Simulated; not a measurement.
# Ca2Ni2Ge2Pb2, r2SCAN: a self-consistent calculation at fixed positions

Program: an electronic-structure code (development build), plane waves with its own PAW datasets. The cell is a known structure type with other elements put in, at an estimated volume. It was generated, and needn't be a real material.

## Input

Lengths are in Å, energies in eV and positions fractional. Keys for the starting density, mixing and convergence are left out.

```yaml
crystal:
  lattice:
    - [4.502011, 0.0, 0.0]
    - [0.0, 4.502011, 0.0]
    - [0.0, 0.0, 8.73461]
  atoms:
    - { symbol: Ca, position: [0.25, 0.25, 0.15473] }
    - { symbol: Ca, position: [0.75, 0.75, 0.84527] }
    - { symbol: Ni, position: [0.75, 0.25, 0.5] }
    - { symbol: Ni, position: [0.25, 0.75, 0.5] }
    - { symbol: Ge, position: [0.25, 0.25, 0.65441] }
    - { symbol: Ge, position: [0.75, 0.75, 0.34559] }
    - { symbol: Pb, position: [0.75, 0.25, 0.0] }
    - { symbol: Pb, position: [0.25, 0.75, 0.0] }
kpoints:
  mp_grid: { grid: [4, 4, 2], shift: [0.0, 0.0, 0.5] }
magnetization:
  spin_polarized: false
scf:
  occupations: { method: fermi_dirac }
  lower_state_search: "off"
hamiltonian:
  pseudopotentials: { kind: paw }
  xc: r2scan
basis:
  ecutwfc: 500
```

## Result

- Free energy: -47775.8153 eV per cell, -5971.9769 eV per atom (its zero depends on the PAW datasets)
- Energy extrapolated to zero smearing: -47775.7282 eV per cell
- Valence electrons: 112
- k-points at the start of the run: 6
- Spin: not polarised

Electrons near each atom are the smooth valence density's integral over a sphere (radii in Å: Ca 1.40, Ni 1.38, Ge 1.40, Pb 1.40). The spheres may overlap, only waves up to 11 Å⁻¹ are summed, and the values aren't ionic charges.

| Atom | Electrons |
|---|---|
| Ca 1 | 8.91 |
| Ca 2 | 8.91 |
| Ni 3 | 17.30 |
| Ni 4 | 17.30 |
| Ge 5 | 12.73 |
| Ge 6 | 12.73 |
| Pb 7 | 12.48 |
| Pb 8 | 12.48 |

Long-wave Fourier components of the smooth valence density, as its integral over the cell times exp(-iG·r), in electrons:

| h k l | d, Å | Re | Im |
|---|---|---|---|
| 0 0 1 | 8.735 | -13.7 | 0.00 |
| 0 0 2 | 4.367 | 38.1 | 0.00 |
| 0 1 1 | 4.002 | 6.98 | 0.00 |
| 0 1 -1 | 4.002 | -6.98 | 0.00 |
| 1 0 1 | 4.002 | 6.98 | 0.00 |
| 1 0 -1 | 4.002 | -6.98 | 0.00 |
| 1 1 0 | 3.183 | 12.3 | 0.00 |
| 1 -1 0 | 3.183 | -12.3 | 0.00 |
| 0 1 2 | 3.135 | -29.3 | 0.00 |
| 0 1 -2 | 3.135 | 29.3 | 0.00 |
| 1 0 2 | 3.135 | -29.3 | 0.00 |
| 1 0 -2 | 3.135 | 29.3 | 0.00 |
| 1 1 1 | 2.991 | -7.71 | 0.00 |
| 1 1 -1 | 2.991 | -7.71 | 0.00 |

This state isn't known to be the ground state.
